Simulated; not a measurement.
# AgBr, PBEsol: a self-consistent calculation at fixed positions

Program: an electronic-structure code (development build), plane waves with its own PAW datasets. The cell is a known structure type with other elements put in, then strained and with its atoms displaced. It was generated, and needn't be a real material.

## Input

Lengths are in Å, energies in eV and positions fractional. Keys for the starting density, mixing and convergence are left out.

```yaml
crystal:
  lattice:
    - [0.022824, 2.974095, 2.8421]
    - [2.860305, 0.022413, 2.842511]
    - [2.871233, 2.985434, 0.011485]
  atoms:
    - { symbol: Ag, position: [0.478219, 0.510586, 0.516064] }
    - { symbol: Br, position: [0.960074, 0.973099, 0.002611] }
kpoints:
  mp_grid: { grid: [5, 5, 5], shift: [0.5, 0.0, 0.5] }
magnetization:
  spin_polarized: false
scf:
  occupations: { method: fermi_dirac }
  lower_state_search: "off"
hamiltonian:
  pseudopotentials: { kind: paw }
  xc: pbesol
basis:
  ecutwfc: 420
```

## Result

- Free energy: -10259.1999 eV per cell, -5129.5999 eV per atom (its zero depends on the PAW datasets)
- Energy extrapolated to zero smearing: -10259.1998 eV per cell
- Valence electrons: 26
- k-points at the start of the run: 63
- Spin: not polarised

Electrons near each atom are the smooth valence density's integral over a sphere (radii in Å: Ag 1.40, Br 1.40). The spheres may overlap, only waves up to 11 Å⁻¹ are summed, and the values aren't ionic charges.

| Atom | Electrons |
|---|---|
| Ag 1 | 17.89 |
| Br 2 | 6.07 |

Long-wave Fourier components of the smooth valence density, as its integral over the cell times exp(-iG·r), in electrons:

| h k l | d, Å | Re | Im |
|---|---|---|---|
| 1 1 1 | 3.353 | -10.5 | 1.77 |
| 0 0 1 | 3.335 | -10.1 | 1.31 |
| 0 1 0 | 3.319 | -10.2 | 1.47 |
| 1 0 0 | 3.318 | -10.1 | -1.01 |
| 1 0 1 | 2.968 | 15.2 | 1.09 |
| 0 1 1 | 2.854 | 14.5 | -1.66 |
| 1 1 0 | 2.837 | 14.4 | 1.87 |
| 1 1 2 | 2.069 | 9.59 | -0.82 |
| 2 1 1 | 2.055 | 9.40 | 1.45 |
| 0 1 -1 | 2.047 | 9.55 | 0.45 |
| 1 -1 0 | 2.046 | 9.37 | 1.83 |
| 1 2 1 | 2.016 | 9.16 | -0.41 |
| 1 0 -1 | 2.008 | 9.00 | 2.20 |
| 2 1 2 | 1.784 | -6.87 | 0.15 |

This state isn't known to be the ground state.
